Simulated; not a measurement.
# Ba2Te2Cr2W4, a composed functional: a self-consistent calculation at fixed positions

Program: an electronic-structure code (development build), plane waves with its own PAW datasets. The cell is a stack of two films. It was generated, and needn't be a real material.

## Input

Lengths are in Å, energies in eV and positions fractional. Keys for the starting density, mixing and convergence are left out.

```yaml
crystal:
  lattice:
    - [5.083258, 0.03508, -0.106206]
    - [2.511248, -4.473598, -0.07125]
    - [-0.256545, 0.050615, 12.326835]
  atoms:
    - { symbol: Ba, position: [0.437473, 0.632198, 0.234709] }
    - { symbol: Ba, position: [0.786675, 0.958829, 0.550875] }
    - { symbol: Te, position: [0.787993, 0.944201, 0.076287] }
    - { symbol: Te, position: [0.115314, 0.286608, 0.397052] }
    - { symbol: Cr, position: [0.977714, 0.972476, 0.792781] }
    - { symbol: Cr, position: [0.309149, 0.312874, 0.699193] }
    - { symbol: W, position: [0.646475, 0.637228, 0.745172] }
    - { symbol: W, position: [0.476269, 0.965958, 0.925272] }
    - { symbol: W, position: [0.477186, 0.459534, 0.924505] }
    - { symbol: W, position: [0.982859, 0.462207, 0.926355] }
kpoints:
  mp_grid: { grid: [4, 4, 2], shift: [0.5, 0.5, 0.5] }
magnetization:
  spin_polarized: false
scf:
  occupations: { method: cold, width: 0.0113 }
  lower_state_search: "off"
hamiltonian:
  pseudopotentials: { kind: paw }
  xc: { exchange: rpbe, correlation: pbe }
basis:
  ecutwfc: 420
```

## Result

- Free energy: -74244.3834 eV per cell, -7424.4383 eV per atom (its zero depends on the PAW datasets)
- Energy extrapolated to zero smearing: -74244.3832 eV per cell
- Valence electrons: 136
- k-points at the start of the run: 16
- Spin: not polarised

Electrons near each atom are the smooth valence density's integral over a sphere (radii in Å: Ba 1.40, Te 1.40, Cr 1.40, W 1.40). The spheres may overlap, only waves up to 11 Å⁻¹ are summed, and the values aren't ionic charges.

| Atom | Electrons |
|---|---|
| Ba 1 | 7.35 |
| Ba 2 | 7.45 |
| Te 3 | 14.39 |
| Te 4 | 14.16 |
| Cr 5 | 13.00 |
| Cr 6 | 12.92 |
| W 7 | 12.31 |
| W 8 | 13.00 |
| W 9 | 12.72 |
| W 10 | 12.75 |

Long-wave Fourier components of the smooth valence density, as its integral over the cell times exp(-iG·r), in electrons:

| h k l | d, Å | Re | Im |
|---|---|---|---|
| 0 0 1 | 12.319 | 28.3 | 35.0 |
| 0 0 2 | 6.159 | -1.22 | 23.2 |
| 0 1 0 | 4.491 | 0.85 | -5.70 |
| 1 0 0 | 4.448 | -0.94 | 4.29 |
| 1 1 0 | 4.395 | -15.6 | 6.65 |
| 0 1 -1 | 4.231 | 2.63 | 15.5 |
| 1 0 -1 | 4.228 | -8.78 | 18.1 |
| 0 1 1 | 4.207 | 2.74 | 10.8 |
| 1 1 -1 | 4.194 | 6.64 | 8.62 |
| 1 0 1 | 4.141 | -12.3 | 8.07 |
| 0 0 3 | 4.106 | 7.93 | -8.25 |
| 1 1 1 | 4.088 | 1.62 | 4.65 |
| 1 0 -2 | 3.663 | -10.0 | 1.35 |
| 1 1 -2 | 3.648 | -34.9 | 14.0 |

This state isn't known to be the ground state.
